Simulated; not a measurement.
# Ca6P2Au8, r2SCAN: a self-consistent calculation at fixed positions

Program: an electronic-structure code (development build), plane waves with its own PAW datasets. The cell is a slab in vacuum. It was generated, and needn't be a real material.

## Input

Lengths are in Å, energies in eV and positions fractional. Keys for the starting density, mixing and convergence are left out.

```yaml
crystal:
  lattice:
    - [7.16823, 0.0, 0.0]
    - [-0.017196, 7.538028, 0.0]
    - [0.0, 0.0, 23.17987555]
  atoms:
    - { symbol: Ca, position: [0.462915, 0.466496, 0.63315967] }
    - { symbol: Ca, position: [0.982038, 0.579637, 0.47522222] }
    - { symbol: Ca, position: [0.979519, 0.079741, 0.47676897] }
    - { symbol: Ca, position: [0.468505, 0.970764, 0.63013988] }
    - { symbol: Ca, position: [0.947095, 0.045097, 0.6333026] }
    - { symbol: Ca, position: [0.483357, 0.520655, 0.47788615] }
    - { symbol: P, position: [0.964809, 0.561405, 0.63158508] }
    - { symbol: P, position: [0.479365, 0.026918, 0.47572326] }
    - { symbol: Au, position: [0.339569, 0.172597, 0.41806528] }
    - { symbol: Au, position: [0.672851, 0.855757, 0.43629758] }
    - { symbol: Au, position: [0.618341, 0.200095, 0.53373858] }
    - { symbol: Au, position: [0.298164, 0.876704, 0.53019067] }
    - { symbol: Au, position: [0.13977, 0.362601, 0.57725759] }
    - { symbol: Au, position: [0.782873, 0.71056, 0.58475438] }
    - { symbol: Au, position: [0.82642, 0.341766, 0.38229208] }
    - { symbol: Au, position: [0.190829, 0.659823, 0.3666974] }
kpoints:
  mp_grid: { grid: [3, 3, 1], shift: [0.0, 0.5, 0.0] }
magnetization:
  spin_polarized: false
scf:
  occupations: { method: fermi_dirac }
  lower_state_search: "off"
hamiltonian:
  pseudopotentials: { kind: paw }
  xc: r2scan
efield:
  axis: 3
  dipole_correction: true
basis:
  ecutwfc: 500
```

## Result

- Free energy: -117753.5506 eV per cell, -7359.5969 eV per atom (its zero depends on the PAW datasets)
- Energy extrapolated to zero smearing: -117753.4018 eV per cell
- Valence electrons: 222
- k-points at the start of the run: 5
- Spin: not polarised

Electrons near each atom are the smooth valence density's integral over a sphere (radii in Å: Ca 1.40, P 1.39, Au 1.40). The spheres may overlap, only waves up to 11 Å⁻¹ are summed, and the values aren't ionic charges.

| Atom | Electrons |
|---|---|
| Ca 1 | 8.35 |
| Ca 2 | 8.38 |
| Ca 3 | 8.39 |
| Ca 4 | 8.41 |
| Ca 5 | 8.32 |
| Ca 6 | 8.35 |
| P 7 | 5.06 |
| P 8 | 6.72 |
| Au 9 | 18.11 |
| Au 10 | 18.07 |
| Au 11 | 18.11 |
| Au 12 | 18.09 |
| Au 13 | 17.94 |
| Au 14 | 18.15 |
| Au 15 | 17.71 |
| Au 16 | 17.70 |

Long-wave Fourier components of the smooth valence density, as its integral over the cell times exp(-iG·r), in electrons:

| h k l | d, Å | Re | Im |
|---|---|---|---|
| 0 0 1 | 23.180 | -187 | 2.83 |
| 0 0 2 | 11.590 | 104 | -3.38 |
| 0 0 3 | 7.727 | -15.8 | 2.38 |
| 0 1 0 | 7.538 | 2.04 | -2.93 |
| 0 1 1 | 7.168 | -7.35 | 8.38 |
| 0 1 -1 | 7.168 | -4.60 | -1.68 |
| 1 0 0 | 7.168 | -6.29 | -0.56 |
| 1 0 1 | 6.848 | 4.12 | -3.72 |
| 1 0 -1 | 6.848 | 13.2 | 2.50 |
| 0 1 2 | 6.319 | 18.2 | -7.21 |
| 0 1 -2 | 6.319 | 11.5 | -0.15 |
| 1 0 2 | 6.096 | -9.42 | 4.28 |
| 1 0 -2 | 6.096 | -18.4 | 1.10 |
| 0 0 4 | 5.795 | -37.2 | -2.26 |

This state isn't known to be the ground state.
